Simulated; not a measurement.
# Ni3Al3Tb3, a composed functional: a self-consistent calculation at fixed positions

Program: an electronic-structure code (development build), plane waves with its own PAW datasets. The cell is strained, with displaced atoms. It was generated, and needn't be a real material.

## Input

Lengths are in Å, energies in eV and positions fractional. Keys for the starting density, mixing and convergence are left out.

```yaml
crystal:
  lattice:
    - [6.950085, -0.108081, 0.204016]
    - [-3.568644, 5.926934, -0.053311]
    - [0.117541, 0.032396, 4.122158]
  atoms:
    - { symbol: Ni, position: [0.046672, 0.045868, 0.45986] }
    - { symbol: Al, position: [0.217479, 0.954503, 0.941696] }
    - { symbol: Al, position: [0.759323, 0.774578, 0.88219] }
    - { symbol: Al, position: [0.034398, 0.273598, 0.029526] }
    - { symbol: Ni, position: [0.334302, 0.665671, 0.950935] }
    - { symbol: Ni, position: [0.688346, 0.283604, 0.992893] }
    - { symbol: Tb, position: [0.503371, 0.952337, 0.491953] }
    - { symbol: Tb, position: [0.45165, 0.497561, 0.445572] }
    - { symbol: Tb, position: [0.958403, 0.470738, 0.449956] }
kpoints:
  mp_grid: { grid: [3, 3, 5], shift: [0.0, 0.0, 0.0] }
magnetization:
  spin_polarized: false
scf:
  occupations: { method: fermi_dirac }
  lower_state_search: "off"
hamiltonian:
  pseudopotentials: { kind: paw }
  xc: { exchange: rpw86, correlation: lda }
basis:
  ecutwfc: 420
```

## Result

- Free energy: -49614.0278 eV per cell, -5512.6698 eV per atom (its zero depends on the PAW datasets)
- Energy extrapolated to zero smearing: -49613.6736 eV per cell
- Valence electrons: 120
- k-points at the start of the run: 23
- Spin: not polarised

Electrons near each atom are the smooth valence density's integral over a sphere (radii in Å: Ni 1.38, Al 1.40, Tb 1.40). The spheres may overlap, only waves up to 11 Å⁻¹ are summed, and the values aren't ionic charges.

| Atom | Electrons |
|---|---|
| Ni 1 | 17.63 |
| Al 2 | 2.20 |
| Al 3 | 2.17 |
| Al 4 | 2.51 |
| Ni 5 | 17.99 |
| Ni 6 | 17.72 |
| Tb 7 | 17.13 |
| Tb 8 | 17.08 |
| Tb 9 | 17.19 |

Long-wave Fourier components of the smooth valence density, as its integral over the cell times exp(-iG·r), in electrons:

| h k l | d, Å | Re | Im |
|---|---|---|---|
| 1 -1 0 | 6.059 | -19.5 | 13.9 |
| 1 0 0 | 5.891 | -12.3 | -4.52 |
| 0 1 0 | 5.870 | -10.7 | -4.52 |
| 0 0 1 | 4.117 | -22.4 | -7.25 |
| 1 -1 1 | 3.473 | -21.5 | -7.82 |
| 1 0 1 | 3.470 | -10.8 | 0.28 |
| 2 -1 0 | 3.469 | 29.2 | -26.7 |
| 1 -2 0 | 3.457 | 28.0 | -5.53 |
| 0 1 1 | 3.398 | -16.7 | 2.52 |
| 1 1 0 | 3.363 | 28.3 | -11.8 |
| 0 1 -1 | 3.343 | -5.42 | -1.69 |
| 1 -1 -1 | 3.341 | -17.6 | 2.91 |
| 1 0 -1 | 3.286 | -14.0 | 10.5 |
| 2 -2 0 | 3.030 | 41.9 | 2.37 |

This state isn't known to be the ground state.
